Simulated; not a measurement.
# Ti4O6, r2SCAN: a self-consistent calculation at fixed positions

Program: an electronic-structure code (development build), plane waves with its own PAW datasets. The cell is strained, with displaced atoms. It was generated, and needn't be a real material.

## Input

Lengths are in Å, energies in eV and positions fractional. Keys for the starting density, mixing and convergence are left out.

```yaml
crystal:
  lattice:
    - [5.35043513, -0.1160499, 0.02799382]
    - [2.83021953, 4.49967114, 0.00441278]
    - [2.91492488, 1.54002401, 4.34251856]
  atoms:
    - { symbol: Ti, position: [0.1062471, 0.09756943, 0.09803023] }
    - { symbol: Ti, position: [0.39536302, 0.40424425, 0.39589003] }
    - { symbol: Ti, position: [0.89628891, 0.90419266, 0.90483089] }
    - { symbol: Ti, position: [0.60422365, 0.60432427, 0.59176185] }
    - { symbol: O, position: [0.69700274, 0.79547796, 0.2605751] }
    - { symbol: O, position: [0.2501342, 0.69619909, 0.80207496] }
    - { symbol: O, position: [0.8000949, 0.24614869, 0.69456855] }
    - { symbol: O, position: [0.29922215, 0.20898574, 0.75033024] }
    - { symbol: O, position: [0.75372377, 0.29828475, 0.20261951] }
    - { symbol: O, position: [0.19932684, 0.74848786, 0.30524445] }
kpoints:
  mp_grid: { grid: [4, 4, 4], shift: [0.0, 0.5, 0.0] }
magnetization:
  spin_polarized: false
scf:
  occupations: { method: fermi_dirac }
  lower_state_search: "off"
hamiltonian:
  pseudopotentials: { kind: paw }
  xc: r2scan
basis:
  ecutwfc: 500
```

## Result

- Free energy: -13418.3315 eV per cell, -1341.8332 eV per atom (its zero depends on the PAW datasets)
- Energy extrapolated to zero smearing: -13418.3132 eV per cell
- Valence electrons: 84
- k-points at the start of the run: 32
- Spin: not polarised

Electrons near each atom are the smooth valence density's integral over a sphere (radii in Å: Ti 1.40, O 0.95). The spheres may overlap, only waves up to 11 Å⁻¹ are summed, and the values aren't ionic charges.

| Atom | Electrons |
|---|---|
| Ti 1 | 15.22 |
| Ti 2 | 15.20 |
| Ti 3 | 15.06 |
| Ti 4 | 15.43 |
| O 5 | 6.44 |
| O 6 | 6.27 |
| O 7 | 6.32 |
| O 8 | 6.33 |
| O 9 | 6.29 |
| O 10 | 6.38 |

Long-wave Fourier components of the smooth valence density, as its integral over the cell times exp(-iG·r), in electrons:

| h k l | d, Å | Re | Im |
|---|---|---|---|
| 1 1 1 | 4.436 | -0.35 | 0.20 |
| 0 0 1 | 4.331 | -0.59 | -0.72 |
| 1 0 0 | 4.283 | 0.05 | -0.17 |
| 0 1 0 | 4.279 | -0.19 | 0.19 |
| 1 0 1 | 3.807 | 19.6 | -0.41 |
| 0 1 1 | 3.762 | 20.5 | -0.35 |
| 1 1 0 | 3.686 | 19.0 | 0.07 |
| 1 1 2 | 2.725 | -29.0 | -0.80 |
| 2 1 1 | 2.673 | -29.5 | 0.00 |
| 1 2 1 | 2.655 | -28.8 | 1.08 |
| 1 -1 0 | 2.629 | 17.7 | 0.88 |
| 0 1 -1 | 2.624 | 17.3 | -0.91 |
| 1 0 -1 | 2.611 | 17.4 | -0.86 |
| 2 1 2 | 2.325 | 0.37 | 1.14 |

This state isn't known to be the ground state.
